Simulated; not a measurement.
# Pt4Ho4, PBE: a self-consistent calculation at fixed positions

Program: an electronic-structure code (development build), plane waves with its own PAW datasets. The cell is disordered. It was generated, and needn't be a real material.

## Input

Lengths are in Å, energies in eV and positions fractional. Keys for the starting density, mixing and convergence are left out.

```yaml
crystal:
  lattice:
    - [5.812113, -0.368025, -0.702578]
    - [0.066071, 4.73914, 0.358001]
    - [0.306509, 0.190893, 6.131265]
  atoms:
    - { symbol: Pt, position: [0.17772, 0.507094, 0.522787] }
    - { symbol: Pt, position: [0.117886, 0.235298, 0.879761] }
    - { symbol: Pt, position: [0.049251, 0.033817, 0.383514] }
    - { symbol: Pt, position: [0.727215, 0.6685, 0.88567] }
    - { symbol: Ho, position: [0.460095, 0.058037, 0.634118] }
    - { symbol: Ho, position: [0.662125, 0.134817, 0.106228] }
    - { symbol: Ho, position: [0.715928, 0.597357, 0.431503] }
    - { symbol: Ho, position: [0.240934, 0.714796, 0.090532] }
kpoints:
  mp_grid: { grid: [3, 4, 3], shift: [0.0, 0.5, 0.0] }
magnetization:
  spin_polarized: false
scf:
  occupations: { method: fermi_dirac }
  lower_state_search: "off"
hamiltonian:
  pseudopotentials: { kind: paw }
  xc: pbe
basis:
  ecutwfc: 420
```

## Result

- Free energy: -95363.9744 eV per cell, -11920.4968 eV per atom (its zero depends on the PAW datasets)
- Energy extrapolated to zero smearing: -95362.6869 eV per cell
- Valence electrons: 156
- k-points at the start of the run: 18
- Spin: not polarised

Electrons near each atom are the smooth valence density's integral over a sphere (radii in Å: Pt 1.40, Ho 1.40). The spheres may overlap, only waves up to 11 Å⁻¹ are summed, and the values aren't ionic charges.

| Atom | Electrons |
|---|---|
| Pt 1 | 17.25 |
| Pt 2 | 17.06 |
| Pt 3 | 17.11 |
| Pt 4 | 17.02 |
| Ho 5 | 19.21 |
| Ho 6 | 19.22 |
| Ho 7 | 19.19 |
| Ho 8 | 19.13 |

Long-wave Fourier components of the smooth valence density, as its integral over the cell times exp(-iG·r), in electrons:

| h k l | d, Å | Re | Im |
|---|---|---|---|
| 0 0 1 | 6.093 | -2.95 | -2.33 |
| 1 0 0 | 5.843 | 0.99 | -3.30 |
| 0 1 0 | 4.720 | 3.51 | 3.45 |
| 1 0 -1 | 4.365 | -8.13 | 12.4 |
| 1 0 1 | 4.084 | 3.72 | -3.63 |
| 0 1 1 | 3.933 | 15.2 | -2.47 |
| 1 -1 0 | 3.766 | -3.32 | -0.08 |
| 1 1 0 | 3.584 | -13.6 | -5.96 |
| 0 1 -1 | 3.558 | -1.67 | 1.65 |
| 1 -1 -1 | 3.399 | -13.6 | 3.62 |
| 1 1 1 | 3.141 | 23.4 | -29.2 |
| 0 0 2 | 3.047 | 30.3 | 0.85 |
| 1 1 -1 | 3.040 | 4.85 | 41.3 |
| 1 -1 1 | 3.038 | -12.8 | 18.5 |

This state isn't known to be the ground state.
